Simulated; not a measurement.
# Sn2Rb4Au7, PBE: a self-consistent calculation at fixed positions

Program: an electronic-structure code (development build), plane waves with its own PAW datasets. The cell matches entry 7209423 of the Crystallography Open Database, at 0.996 times its volume per atom.

## Input

Lengths are in Å, energies in eV and positions fractional. Keys for the starting density, mixing and convergence are left out.

```yaml
crystal:
  lattice:
    - [6.791594, 0.0, 0.0]
    - [-3.395797, 5.881694, 0.0]
    - [-3.395797, 1.960565, 9.68326]
  atoms:
    - { symbol: Sn, position: [0.4507, 0.5493, 0.3521] }
    - { symbol: Sn, position: [0.5493, 0.4507, 0.6479] }
    - { symbol: Rb, position: [0.8122, 0.1878, 0.4366] }
    - { symbol: Rb, position: [0.1878, 0.8122, 0.5634] }
    - { symbol: Au, position: [0.0, 0.0, 0.0] }
    - { symbol: Au, position: [0.7867, 0.2133, 0.7688] }
    - { symbol: Au, position: [0.7867, 0.8046, 0.7688] }
    - { symbol: Au, position: [0.1954, 0.2133, 0.7688] }
    - { symbol: Au, position: [0.2133, 0.7867, 0.2312] }
    - { symbol: Au, position: [0.8046, 0.7867, 0.2312] }
    - { symbol: Au, position: [0.2133, 0.1954, 0.2312] }
    - { symbol: Rb, position: [0.6848, 0.3152, 0.0544] }
    - { symbol: Rb, position: [0.3152, 0.6848, 0.9456] }
kpoints:
  mp_grid: { grid: [3, 3, 2], shift: [0.0, 0.0, 0.5] }
magnetization:
  spin_polarized: false
scf:
  occupations: { method: fermi_dirac }
  lower_state_search: "off"
hamiltonian:
  pseudopotentials: { kind: paw }
  xc: pbe
basis:
  ecutwfc: 420
```

## Result

- Free energy: -117167.6557 eV per cell, -9012.8966 eV per atom (its zero depends on the PAW datasets)
- Energy extrapolated to zero smearing: -117167.6022 eV per cell
- Valence electrons: 197
- k-points at the start of the run: 6
- Spin: not polarised

Electrons near each atom are the smooth valence density's integral over a sphere (radii in Å: Sn 1.40, Rb 1.40, Au 1.40). The spheres may overlap, only waves up to 11 Å⁻¹ are summed, and the values aren't ionic charges.

| Atom | Electrons |
|---|---|
| Sn 1 | 12.43 |
| Sn 2 | 12.43 |
| Rb 3 | 7.46 |
| Rb 4 | 7.46 |
| Au 5 | 17.89 |
| Au 6 | 17.89 |
| Au 7 | 17.90 |
| Au 8 | 17.90 |
| Au 9 | 17.89 |
| Au 10 | 17.90 |
| Au 11 | 17.90 |
| Rb 12 | 7.46 |
| Rb 13 | 7.46 |

Long-wave Fourier components of the smooth valence density, as its integral over the cell times exp(-iG·r), in electrons:

| h k l | d, Å | Re | Im |
|---|---|---|---|
| 0 0 1 | 9.683 | 15.5 | 0.00 |
| 0 1 0 | 5.765 | 20.0 | 0.00 |
| 1 0 0 | 5.765 | 20.0 | 0.00 |
| 1 -1 -1 | 5.765 | 20.0 | 0.00 |
| 0 1 1 | 5.452 | 51.9 | 0.00 |
| 1 -1 0 | 5.452 | 51.9 | 0.00 |
| 1 0 -1 | 5.452 | 51.9 | 0.00 |
| 0 0 2 | 4.842 | -63.4 | 0.00 |
| 0 1 -1 | 4.571 | -6.18 | 0.00 |
| 1 0 1 | 4.571 | -6.18 | 0.00 |
| 1 -1 -2 | 4.571 | -6.21 | 0.00 |
| 0 1 2 | 4.133 | -1.03 | 0.00 |
| 1 0 -2 | 4.133 | -1.03 | 0.00 |
| 1 -1 1 | 4.133 | -1.03 | 0.00 |

This state isn't known to be the ground state.
